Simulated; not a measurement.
# N8, r2SCAN: a self-consistent calculation at fixed positions

Program: an electronic-structure code (development build), plane waves with its own PAW datasets. The cell is strained, with displaced atoms. It was generated, and needn't be a real material.

## Input

Lengths are in Å, energies in eV and positions fractional. Keys for the starting density, mixing and convergence are left out.

```yaml
crystal:
  lattice:
    - [5.70606473, 0.01451292, 0.04928709]
    - [0.01451292, 5.76778243, 0.01120686]
    - [0.04928709, 0.01120686, 5.71037645]
  atoms:
    - { symbol: "N", position: [0.05257681, 0.04805868, 0.05998453] }
    - { symbol: "N", position: [0.44289608, 0.93054127, 0.54456863] }
    - { symbol: "N", position: [0.54486671, 0.44375731, 0.93991551] }
    - { symbol: "N", position: [0.95127329, 0.55243918, 0.42074314] }
    - { symbol: "N", position: [0.93216249, 0.95871317, 0.9489422] }
    - { symbol: "N", position: [0.56423625, 0.05623743, 0.44769315] }
    - { symbol: "N", position: [0.44313275, 0.5453324, 0.05289388] }
    - { symbol: "N", position: [0.0490601, 0.44476168, 0.54648165] }
kpoints:
  mp_grid: { grid: [3, 3, 3], shift: [0.5, 0.5, 0.0] }
magnetization:
  spin_polarized: false
scf:
  occupations: { method: fermi_dirac }
  lower_state_search: "off"
hamiltonian:
  pseudopotentials: { kind: paw }
  xc: r2scan
basis:
  ecutwfc: 500
```

## Result

- Free energy: -3078.2093 eV per cell, -384.7762 eV per atom (its zero depends on the PAW datasets)
- Energy extrapolated to zero smearing: -3078.2093 eV per cell
- Valence electrons: 40
- k-points at the start of the run: 14
- Spin: not polarised

Electrons near each atom are the smooth valence density's integral over a sphere (radii in Å: N 1.02). The spheres may overlap, only waves up to 11 Å⁻¹ are summed, and the values aren't ionic charges.

| Atom | Electrons |
|---|---|
| N 1 | 5.62 |
| N 2 | 5.38 |
| N 3 | 5.77 |
| N 4 | 5.51 |
| N 5 | 5.62 |
| N 6 | 5.38 |
| N 7 | 5.77 |
| N 8 | 5.51 |

Long-wave Fourier components of the smooth valence density, as its integral over the cell times exp(-iG·r), in electrons:

| h k l | d, Å | Re | Im |
|---|---|---|---|
| 0 1 0 | 5.768 | -0.10 | -0.20 |
| 0 0 1 | 5.710 | 0.06 | -1.08 |
| 1 0 0 | 5.705 | 0.04 | 0.25 |
| 1 0 1 | 4.071 | -0.17 | -0.94 |
| 1 1 0 | 4.066 | 0.65 | 0.56 |
| 0 1 1 | 4.066 | 0.24 | -0.29 |
| 0 1 -1 | 4.050 | -0.24 | -0.67 |
| 1 -1 0 | 4.046 | 0.03 | 1.12 |
| 1 0 -1 | 4.002 | 0.00 | 1.03 |
| 1 1 1 | 3.336 | 22.8 | 1.61 |
| 1 -1 1 | 3.316 | 23.0 | 0.48 |
| 1 1 -1 | 3.289 | 22.5 | 0.07 |
| 1 -1 -1 | 3.287 | 23.6 | -0.76 |
| 0 2 0 | 2.884 | 19.3 | 0.56 |

This state isn't known to be the ground state.
